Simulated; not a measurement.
# Nb12Ir12Ge12, r2SCAN: a self-consistent calculation at fixed positions

Program: an electronic-structure code (development build), plane waves with its own PAW datasets. The cell is a slab in vacuum. It was generated, and needn't be a real material.

## Input

Lengths are in Å, energies in eV and positions fractional. Keys for the starting density, mixing and convergence are left out.

```yaml
crystal:
  lattice:
    - [7.54388, 0.0, 0.0]
    - [0.128697, -3.824399, 0.0]
    - [0.0, 0.0, 27.556188]
  atoms:
    - { symbol: Nb, position: [0.682, 0.252521, 0.018917] }
    - { symbol: Nb, position: [0.703303, 0.20655, 0.251882] }
    - { symbol: Nb, position: [0.745468, 0.162356, 0.494212] }
    - { symbol: Nb, position: [0.218197, 0.66831, 0.149993] }
    - { symbol: Nb, position: [0.23149, 0.675328, 0.383999] }
    - { symbol: Nb, position: [0.284584, 0.594616, 0.61249] }
    - { symbol: Nb, position: [0.832412, 0.238912, 0.129787] }
    - { symbol: Nb, position: [0.867989, 0.172204, 0.366632] }
    - { symbol: Nb, position: [0.926006, 0.069257, 0.614408] }
    - { symbol: Nb, position: [0.334684, 0.674498, 0.021787] }
    - { symbol: Nb, position: [0.337081, 0.742771, 0.258165] }
    - { symbol: Nb, position: [0.416292, 0.672795, 0.49975] }
    - { symbol: Ir, position: [0.441185, 0.25688, 0.098936] }
    - { symbol: Ir, position: [0.503828, 0.143368, 0.340473] }
    - { symbol: Ir, position: [0.53041, 0.155175, 0.574503] }
    - { symbol: Ir, position: [0.945485, 0.803041, 0.052549] }
    - { symbol: Ir, position: [0.970426, 0.671302, 0.294938] }
    - { symbol: Ir, position: [0.010892, 0.666423, 0.526646] }
    - { symbol: Ir, position: [0.078143, 0.179101, 0.218931] }
    - { symbol: Ir, position: [0.113841, 0.136794, 0.457214] }
    - { symbol: Ir, position: [0.157005, 0.128228, 0.691699] }
    - { symbol: Ir, position: [0.555387, 0.709238, 0.179638] }
    - { symbol: Ir, position: [0.597534, 0.647383, 0.411409] }
    - { symbol: Ir, position: [0.647693, 0.643672, 0.643076] }
    - { symbol: Ge, position: [0.418063, 0.188465, 0.191481] }
    - { symbol: Ge, position: [0.442607, 0.137573, 0.433894] }
    - { symbol: Ge, position: [0.45598, 0.100357, 0.674] }
    - { symbol: Ge, position: [0.920272, 0.670982, 0.195697] }
    - { symbol: Ge, position: [0.936313, 0.709306, 0.445334] }
    - { symbol: Ge, position: [0.963753, 0.585672, 0.666033] }
    - { symbol: Ge, position: [0.142088, 0.246989, 0.069559] }
    - { symbol: Ge, position: [0.161516, 0.166013, 0.31623] }
    - { symbol: Ge, position: [0.224502, 0.206156, 0.545768] }
    - { symbol: Ge, position: [0.628932, 0.676474, 0.091372] }
    - { symbol: Ge, position: [0.657081, 0.716321, 0.312599] }
    - { symbol: Ge, position: [0.702555, 0.672067, 0.554238] }
kpoints:
  mp_grid: { grid: [3, 5, 1], shift: [0.5, 0.5, 0.0] }
magnetization:
  spin_polarized: false
scf:
  occupations: { method: fermi_dirac, width: 0.1115 }
  lower_state_search: "off"
hamiltonian:
  pseudopotentials: { kind: paw }
  xc: r2scan
basis:
  ecutwfc: 500
```

## Result

- Free energy: -249783.7311 eV per cell, -6938.4370 eV per atom (its zero depends on the PAW datasets)
- Energy extrapolated to zero smearing: -249783.2255 eV per cell
- Valence electrons: 528
- k-points at the start of the run: 8
- Spin: not polarised

Electrons near each atom are the smooth valence density's integral over a sphere (radii in Å: Nb 1.40, Ir 1.40, Ge 1.40). The spheres may overlap, only waves up to 11 Å⁻¹ are summed, and the values aren't ionic charges.

| Atom | Electrons |
|---|---|
| Nb 1 | 11.10 |
| Nb 2 | 11.32 |
| Nb 3 | 11.44 |
| Nb 4 | 11.40 |
| Nb 5 | 11.21 |
| Nb 6 | 11.30 |
| Nb 7 | 11.29 |
| Nb 8 | 11.17 |
| Nb 9 | 11.41 |
| Nb 10 | 11.06 |
| Nb 11 | 11.33 |
| Nb 12 | 11.42 |
| Ir 13 | 16.50 |
| Ir 14 | 16.42 |
| Ir 15 | 16.40 |
| Ir 16 | 16.03 |
| Ir 17 | 16.24 |
| Ir 18 | 16.32 |
| Ir 19 | 16.30 |
| Ir 20 | 16.41 |
| Ir 21 | 16.05 |
| Ir 22 | 16.64 |
| Ir 23 | 16.27 |
| Ir 24 | 16.16 |
| Ge 25 | 14.33 |
| Ge 26 | 13.88 |
| Ge 27 | 13.29 |
| Ge 28 | 13.73 |
| Ge 29 | 13.97 |
| Ge 30 | 13.69 |
| Ge 31 | 13.55 |
| Ge 32 | 13.58 |
| Ge 33 | 13.67 |
| Ge 34 | 13.91 |
| Ge 35 | 14.10 |
| Ge 36 | 13.99 |

Long-wave Fourier components of the smooth valence density, as the integral over the cell of the density times exp(-iG·r), in electrons:

| h k l | d, Å | Re | Im |
|---|---|---|---|
| 0 0 1 | 27.556 | -118 | -145 |
| 0 0 2 | 13.778 | 27.9 | -113 |
| 0 0 3 | 9.185 | 22.5 | -10.1 |
| 1 0 0 | 7.540 | -10.6 | -3.42 |
| 1 0 1 | 7.272 | 2.02 | 6.37 |
| 1 0 -1 | 7.272 | -8.17 | -6.90 |
| 0 0 4 | 6.889 | -19.8 | -9.36 |
| 1 0 2 | 6.614 | -8.81 | 14.3 |
| 1 0 -2 | 6.614 | -4.05 | 1.05 |
| 1 0 3 | 5.828 | -8.61 | 8.39 |
| 1 0 -3 | 5.828 | 9.35 | -0.21 |
| 0 0 5 | 5.511 | -14.4 | -45.4 |
| 1 0 4 | 5.086 | 50.9 | -9.91 |
| 1 0 -4 | 5.086 | 18.4 | -14.0 |

This state isn't known to be the ground state.
